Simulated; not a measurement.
# Ag2P2F2, BLYP: a self-consistent calculation at fixed positions

Program: an electronic-structure code (development build), plane waves with its own PAW datasets. The cell is a known structure type with other elements put in, at an estimated volume. It was generated, and needn't be a real material.

## Input

Lengths are in Å, energies in eV and positions fractional. Keys for the starting density, mixing and convergence are left out.

```yaml
crystal:
  lattice:
    - [1.941393, 3.362589, 0.0]
    - [-1.941393, 3.362589, 0.0]
    - [0.0, 0.0, 7.117998]
  atoms:
    - { symbol: Ag, position: [0.3333, 0.3334, 0.75] }
    - { symbol: Ag, position: [0.6666, 0.6667, 0.25] }
    - { symbol: P, position: [0.3333, 0.3334, 0.25] }
    - { symbol: P, position: [0.6666, 0.6667, 0.75] }
    - { symbol: F, position: [0.0, 0.0, 0.0] }
    - { symbol: F, position: [0.0, 0.0, 0.5] }
kpoints:
  mp_grid: { grid: [5, 5, 3], shift: [0.0, 0.0, 0.0] }
magnetization:
  spin_polarized: false
scf:
  occupations: { method: cold, width: 0.0134 }
  lower_state_search: "off"
hamiltonian:
  pseudopotentials: { kind: paw }
  xc: blyp
basis:
  ecutwfc: 420
```

## Result

- Free energy: -18345.5954 eV per cell, -3057.5992 eV per atom (its zero depends on the PAW datasets)
- Energy extrapolated to zero smearing: -18345.5951 eV per cell
- Valence electrons: 62
- k-points at the start of the run: 18
- Spin: not polarised

Electrons near each atom are the smooth valence density's integral over a sphere (radii in Å: Ag 1.40, P 1.39, F 0.96). The spheres may overlap, only waves up to 11 Å⁻¹ are summed, and the values aren't ionic charges.

| Atom | Electrons |
|---|---|
| Ag 1 | 18.43 |
| Ag 2 | 18.43 |
| P 3 | 4.66 |
| P 4 | 4.66 |
| F 5 | 6.60 |
| F 6 | 6.60 |

Long-wave Fourier components of the smooth valence density, as its integral over the cell times exp(-iG·r), in electrons:

| h k l | d, Å | Re | Im |
|---|---|---|---|
| 0 0 2 | 3.559 | -20.9 | 0.00 |
| 1 0 0 | 3.363 | -3.96 | 0.00 |
| 0 1 0 | 3.363 | -3.96 | 0.00 |
| 1 1 0 | 3.363 | -3.95 | 0.00 |
| 0 1 1 | 3.040 | 19.0 | -0.01 |
| 0 1 -1 | 3.040 | -19.0 | 0.01 |
| 1 0 1 | 3.040 | 19.0 | 0.01 |
| 1 0 -1 | 3.040 | -19.0 | -0.01 |
| 1 1 1 | 3.040 | -19.0 | 0.00 |
| 1 1 -1 | 3.040 | 19.0 | 0.00 |
| 0 1 2 | 2.444 | 21.2 | 0.00 |
| 0 1 -2 | 2.444 | 21.2 | 0.00 |
| 1 0 2 | 2.444 | 21.2 | 0.00 |
| 1 0 -2 | 2.444 | 21.2 | 0.00 |

This state isn't known to be the ground state.
